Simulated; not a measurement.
# EuCuGa3, PBE +U: a self-consistent calculation at fixed positions

Program: an electronic-structure code (development build), plane waves with its own PAW datasets. The cell is strained, with displaced atoms. It was generated, and needn't be a real material.

## Input

Lengths are in Å, energies in eV and positions fractional. Keys for the starting density, mixing and convergence are left out.

```yaml
crystal:
  lattice:
    - [-0.00669, 4.221869, 0.015099]
    - [4.218288, -0.00669, -0.013287]
    - [2.122475, 2.08864, -5.296283]
  atoms:
    - { symbol: Eu, position: [0.143217, 0.218685, 0.728595] }
    - { symbol: Cu, position: [0.564576, 0.530804, 0.922007] }
    - { symbol: Ga, position: [0.806372, 0.473761, 0.283085] }
    - { symbol: Ga, position: [0.390782, 0.908558, 0.221837] }
    - { symbol: Ga, position: [0.698151, 0.717961, 0.533718] }
kpoints:
  mp_grid: { grid: [5, 5, 4], shift: [0.0, 0.5, 0.5] }
magnetization:
  spin_polarized: true
scf:
  occupations: { method: fermi_dirac }
hamiltonian:
  pseudopotentials: { kind: paw }
  xc: pbe
  hubbard:
    projectors: all-electron-ortho-atomic
    sites:
      - { species: Cu, l: d, u_eff: 3.9 }
      - { species: Eu, l: f, u_eff: 6.46 }
basis:
  ecutwfc: 420
```

## Result

- Free energy: -26739.3795 eV per cell, -5347.8759 eV per atom (its zero depends on the PAW datasets)
- Energy extrapolated to zero smearing: -26739.3462 eV per cell
- Valence electrons: 75
- k-points at the start of the run: 50
- Spin: collinear
- Total spin moment of the cell: about 7.1 μB

Electrons near each atom are the smooth valence density's integral over a sphere (radii in Å: Eu 1.40, Cu 1.40, Ga 1.40). The spheres may overlap, only waves up to 11 Å⁻¹ are summed, and the values aren't ionic charges. The spin moments are the program's own, from other spheres that don't overlap.

| Atom | Electrons | Spin moment, μB |
|---|---|---|
| Eu 1 | 14.94 | 6.82 |
| Cu 2 | 18.90 | 0.00 |
| Ga 3 | 12.38 | 0.00 |
| Ga 4 | 12.10 | -0.01 |
| Ga 5 | 12.84 | -0.01 |

Long-wave Fourier components of the smooth valence density, as its integral over the cell times exp(-iG·r), in electrons:

| h k l | d, Å | Re | Im |
|---|---|---|---|
| 0 0 1 | 5.297 | 1.99 | 1.99 |
| 1 0 0 | 3.932 | -15.2 | 10.0 |
| 0 1 1 | 3.928 | 3.23 | -8.45 |
| 1 0 1 | 3.912 | -5.79 | -1.88 |
| 0 1 0 | 3.910 | -17.1 | 5.46 |
| 1 -1 0 | 2.989 | 18.4 | -6.42 |
| 1 1 1 | 2.979 | 13.9 | 0.75 |
| 1 0 -1 | 2.718 | -16.2 | -7.29 |
| 0 1 2 | 2.716 | -8.82 | -2.54 |
| 0 1 -1 | 2.699 | -16.3 | 0.29 |
| 1 0 2 | 2.699 | -19.6 | 7.42 |
| 0 0 2 | 2.648 | -8.68 | 6.11 |
| 1 -1 -1 | 2.614 | 12.7 | -30.5 |
| 1 1 0 | 2.597 | -5.61 | -34.5 |

This state isn't known to be the ground state.
